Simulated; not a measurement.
# SiY2C2, PBE: a self-consistent calculation at fixed positions

Program: an electronic-structure code (development build), plane waves with its own PAW datasets. The cell is a known structure type with other elements put in, at an estimated volume. It was generated, and needn't be a real material.

## Input

Lengths are in Å, energies in eV and positions fractional. Keys for the starting density, mixing and convergence are left out.

```yaml
crystal:
  lattice:
    - [0.0, 3.726969, 0.0]
    - [3.726969, 0.0, 0.0]
    - [1.863485, 1.863485, -5.980643]
  atoms:
    - { symbol: Si, position: [0.0, 0.0, 0.0] }
    - { symbol: "Y", position: [0.34759, 0.34759, 0.30482] }
    - { symbol: "Y", position: [0.65241, 0.65241, 0.69518] }
    - { symbol: C, position: [0.13816, 0.13816, 0.72368] }
    - { symbol: C, position: [0.86184, 0.86184, 0.27632] }
kpoints:
  mp_grid: { grid: [5, 5, 3], shift: [0.0, 0.0, 0.0] }
magnetization:
  spin_polarized: false
scf:
  occupations: { method: gaussian, width: 0.0108 }
  lower_state_search: "off"
hamiltonian:
  pseudopotentials: { kind: paw }
  xc: pbe
basis:
  ecutwfc: 420
```

## Result

- Free energy: -8836.1850 eV per cell, -1767.2370 eV per atom (its zero depends on the PAW datasets)
- Energy extrapolated to zero smearing: -8836.1849 eV per cell
- Valence electrons: 34
- k-points at the start of the run: 24
- Spin: not polarised

Electrons near each atom are the smooth valence density's integral over a sphere (radii in Å: Si 1.40, Y 1.40, C 1.06). The spheres may overlap, only waves up to 11 Å⁻¹ are summed, and the values aren't ionic charges.

| Atom | Electrons |
|---|---|
| Si 1 | 4.67 |
| Y 2 | 8.92 |
| Y 3 | 8.92 |
| C 4 | 3.93 |
| C 5 | 3.93 |

Long-wave Fourier components of the smooth valence density, as its integral over the cell times exp(-iG·r), in electrons:

| h k l | d, Å | Re | Im |
|---|---|---|---|
| 0 0 1 | 5.981 | -4.29 | 0.00 |
| 0 1 0 | 3.558 | -1.90 | 0.00 |
| 1 0 0 | 3.558 | -1.90 | 0.00 |
| 0 1 1 | 3.558 | -1.90 | 0.00 |
| 1 0 1 | 3.558 | -1.90 | 0.00 |
| 0 0 2 | 2.990 | -11.8 | 0.00 |
| 0 1 2 | 2.723 | 5.97 | 0.00 |
| 0 1 -1 | 2.723 | 5.97 | 0.00 |
| 1 0 2 | 2.723 | 5.97 | 0.00 |
| 1 0 -1 | 2.723 | 5.97 | 0.00 |
| 1 1 1 | 2.635 | 13.8 | 0.00 |
| 1 -1 0 | 2.635 | 13.8 | 0.00 |
| 1 1 0 | 2.412 | -2.82 | 0.00 |
| 1 1 2 | 2.412 | -2.82 | 0.00 |

This state isn't known to be the ground state.
